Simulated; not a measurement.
# LaO6Se3, a composed functional: a self-consistent calculation at fixed positions

Program: an electronic-structure code (development build), plane waves with its own PAW datasets. The cell is a known structure type with other elements put in, at an estimated volume. It was generated, and needn't be a real material.

## Input

Lengths are in Å, energies in eV and positions fractional. Keys for the starting density, mixing and convergence are left out.

```yaml
crystal:
  lattice:
    - [6.077247, 3.5087, 1.561997]
    - [-6.077247, 3.5087, 1.561997]
    - [0.0, -7.0174, 1.561997]
  atoms:
    - { symbol: La, position: [0.2723, 0.2723, 0.2723] }
    - { symbol: O, position: [0.5591, 0.15312, 0.15308] }
    - { symbol: O, position: [0.15308, 0.5591, 0.15312] }
    - { symbol: O, position: [0.15312, 0.15308, 0.5591] }
    - { symbol: O, position: [0.6049, 0.86067, 0.86063] }
    - { symbol: O, position: [0.86063, 0.6049, 0.86067] }
    - { symbol: O, position: [0.86067, 0.86063, 0.6049] }
    - { symbol: Se, position: [0.4255, 0.88584, 0.88586] }
    - { symbol: Se, position: [0.88586, 0.4255, 0.88584] }
    - { symbol: Se, position: [0.88584, 0.88586, 0.4255] }
kpoints:
  mp_grid: { grid: [4, 4, 4], shift: [0.5, 0.5, 0.5] }
magnetization:
  spin_polarized: false
scf:
  occupations: { method: methfessel_paxton, width: 0.2709 }
  lower_state_search: "off"
hamiltonian:
  pseudopotentials: { kind: paw }
  xc: { exchange: rpbe, correlation: lyp }
basis:
  ecutwfc: 420
```

## Result

- Free energy: -26081.0441 eV per cell, -2608.1044 eV per atom (its zero depends on the PAW datasets)
- Energy extrapolated to zero smearing: -26081.0754 eV per cell
- Valence electrons: 95
- k-points at the start of the run: 12
- Spin: not polarised

Electrons near each atom are the smooth valence density's integral over a sphere (radii in Å: La 1.40, O 0.95, Se 1.40). The spheres may overlap, only waves up to 11 Å⁻¹ are summed, and the values aren't ionic charges.

| Atom | Electrons |
|---|---|
| La 1 | 7.97 |
| O 2 | 6.26 |
| O 3 | 6.26 |
| O 4 | 6.26 |
| O 5 | 6.14 |
| O 6 | 6.14 |
| O 7 | 6.14 |
| Se 8 | 18.76 |
| Se 9 | 18.76 |
| Se 10 | 18.76 |

Long-wave Fourier components of the smooth valence density, as its integral over the cell times exp(-iG·r), in electrons:

| h k l | d, Å | Re | Im |
|---|---|---|---|
| 0 1 -1 | 6.077 | -3.88 | 0.00 |
| 1 0 -1 | 6.077 | -3.88 | 0.00 |
| 1 -1 0 | 6.077 | -3.88 | 0.00 |
| 0 0 1 | 4.281 | 10.5 | 9.63 |
| 0 1 0 | 4.281 | 10.5 | 9.63 |
| 1 0 0 | 4.281 | 10.5 | 9.63 |
| 1 -2 1 | 3.509 | -18.7 | 11.2 |
| 2 -1 -1 | 3.509 | -18.7 | -11.2 |
| 1 1 -2 | 3.509 | -18.7 | 11.2 |
| 1 1 -1 | 3.500 | -41.0 | -14.2 |
| 1 -1 1 | 3.500 | -41.0 | -14.2 |
| 1 -1 -1 | 3.500 | -41.0 | 14.2 |
| 0 2 -2 | 3.039 | 37.4 | -0.01 |
| 2 0 -2 | 3.039 | 37.4 | 0.01 |

This state isn't known to be the ground state.
